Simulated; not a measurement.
# Pr2Ge3Zn6, PBE: a self-consistent calculation at fixed positions

Program: an electronic-structure code (development build), plane waves with its own PAW datasets. The cell is strained, with displaced atoms. It was generated, and needn't be a real material.

## Input

Lengths are in Å, energies in eV and positions fractional. Keys for the starting density, mixing and convergence are left out.

```yaml
crystal:
  lattice:
    - [7.520217, -0.042281, -0.010036]
    - [-3.796725, 6.631571, 0.112183]
    - [-0.005374, 0.066257, 4.138433]
  atoms:
    - { symbol: Pr, position: [0.345802, 0.668082, 0.981633] }
    - { symbol: Pr, position: [0.665978, 0.343756, 0.003198] }
    - { symbol: Ge, position: [0.385151, 0.993886, 0.464852] }
    - { symbol: Ge, position: [0.635849, 0.618593, 0.490157] }
    - { symbol: Ge, position: [0.996197, 0.384343, 0.526718] }
    - { symbol: Zn, position: [0.707015, 0.994151, 0.481094] }
    - { symbol: Zn, position: [0.313968, 0.29077, 0.48882] }
    - { symbol: Zn, position: [0.98842, 0.693616, 0.508418] }
    - { symbol: Zn, position: [0.195757, 0.015257, 0.005838] }
    - { symbol: Zn, position: [0.821289, 0.832257, 0.997425] }
    - { symbol: Zn, position: [0.968894, 0.222908, 0.996852] }
kpoints:
  mp_grid: { grid: [3, 3, 4], shift: [0.0, 0.0, 0.5] }
magnetization:
  spin_polarized: false
scf:
  occupations: { method: fermi_dirac }
  lower_state_search: "off"
hamiltonian:
  pseudopotentials: { kind: paw }
  xc: pbe
basis:
  ecutwfc: 420
```

## Result

- Free energy: -46670.7387 eV per cell, -4242.7944 eV per atom (its zero depends on the PAW datasets)
- Energy extrapolated to zero smearing: -46670.2641 eV per cell
- Valence electrons: 140
- k-points at the start of the run: 18
- Spin: not polarised

Electrons near each atom are the smooth valence density's integral over a sphere (radii in Å: Pr 1.40, Ge 1.40, Zn 1.40). The spheres may overlap, only waves up to 11 Å⁻¹ are summed, and the values aren't ionic charges.

| Atom | Electrons |
|---|---|
| Pr 1 | 10.45 |
| Pr 2 | 10.51 |
| Ge 3 | 13.14 |
| Ge 4 | 13.22 |
| Ge 5 | 13.25 |
| Zn 6 | 11.33 |
| Zn 7 | 11.29 |
| Zn 8 | 11.36 |
| Zn 9 | 11.37 |
| Zn 10 | 11.43 |
| Zn 11 | 11.56 |

Long-wave Fourier components of the smooth valence density, as the integral over the cell of the density times exp(-iG·r), in electrons:

| h k l | d, Å | Re | Im |
|---|---|---|---|
| 0 1 0 | 6.608 | 5.29 | -1.18 |
| 1 -1 0 | 6.567 | 4.34 | -0.89 |
| 1 0 0 | 6.505 | 6.36 | 4.87 |
| 0 0 1 | 4.137 | -17.3 | -1.84 |
| 1 -2 0 | 3.819 | -11.0 | -13.8 |
| 1 1 0 | 3.783 | -15.3 | -13.8 |
| 2 -1 0 | 3.760 | -18.7 | 15.5 |
| 0 1 1 | 3.558 | 9.60 | -7.26 |
| 1 -1 -1 | 3.529 | 10.5 | 4.62 |
| 1 0 1 | 3.513 | 9.51 | 4.05 |
| 1 -1 1 | 3.472 | 5.37 | 2.58 |
| 1 0 -1 | 3.469 | 10.3 | -5.38 |
| 0 1 -1 | 3.457 | 9.87 | 2.35 |
| 0 2 0 | 3.304 | -3.26 | 3.40 |

This state isn't known to be the ground state. Spin polarisation was switched off, and a magnetic state may lie much lower.
